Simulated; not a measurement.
# COH2, r2SCAN: a self-consistent calculation at fixed positions

Program: an electronic-structure code (development build), plane waves with its own PAW datasets. The system is an isolated atom, molecule or cluster in a periodic box.

## Input

Lengths are in Å, energies in eV and positions fractional. Keys for the starting density, mixing and convergence are left out.

```yaml
crystal:
  lattice:
    - [12.255472, 0.0, 0.0]
    - [0.0, 13.459882, 0.0]
    - [0.0, 0.0, 13.441844]
  atoms:
    - { symbol: C, position: [0.50081441, 0.514629755, 0.512895806] }
    - { symbol: O, position: [0.472835865, 0.430525802, 0.54097175] }
    - { symbol: H, position: [0.502761278, 0.532519004, 0.431103538] }
    - { symbol: H, position: [0.527164135, 0.569474198, 0.568896462] }
kpoints:
  mp_grid: { grid: [1, 1, 1], shift: [0.0, 0.0, 0.0] }
magnetization:
  spin_polarized: false
scf:
  occupations: { method: methfessel_paxton, width: 0.011 }
  lower_state_search: "off"
hamiltonian:
  pseudopotentials: { kind: paw }
  xc: r2scan
basis:
  ecutwfc: 500
```

## Result

- Free energy: -850.5748 eV per cell, -212.6437 eV per atom (its zero depends on the PAW datasets)
- Energy extrapolated to zero smearing: -850.5748 eV per cell
- Valence electrons: 12
- k-points at the start of the run: 1
- Spin: not polarised

Electrons near each atom are the smooth valence density's integral over a sphere (radii in Å: C 1.06, O 0.95, H 0.66). The spheres may overlap, only waves up to 11 Å⁻¹ are summed, and the values aren't ionic charges.

| Atom | Electrons |
|---|---|
| C 1 | 4.87 |
| O 2 | 5.88 |
| H 3 | 0.84 |
| H 4 | 0.87 |

Long-wave Fourier components of the smooth valence density, as its integral over the cell times exp(-iG·r), in electrons:

| h k l | d, Å | Re | Im |
|---|---|---|---|
| 0 1 0 | 13.460 | -11.0 | -1.72 |
| 0 0 1 | 13.442 | -11.3 | 1.88 |
| 1 0 0 | 12.255 | -11.6 | -0.87 |
| 0 1 1 | 9.511 | 11.0 | -0.01 |
| 0 1 -1 | 9.511 | 9.87 | 3.32 |
| 1 1 0 | 9.062 | 10.1 | 2.42 |
| 1 -1 0 | 9.062 | 11.2 | -0.89 |
| 1 0 1 | 9.056 | 11.2 | -0.98 |
| 1 0 -1 | 9.056 | 10.8 | 2.64 |
| 1 1 1 | 7.514 | -10.3 | -0.85 |
| 1 1 -1 | 7.514 | -8.86 | -3.79 |
| 1 -1 1 | 7.514 | -10.2 | 2.60 |
| 1 -1 -1 | 7.514 | -10.9 | -0.88 |
| 0 2 0 | 6.730 | 8.41 | 2.88 |

This state isn't known to be the ground state.
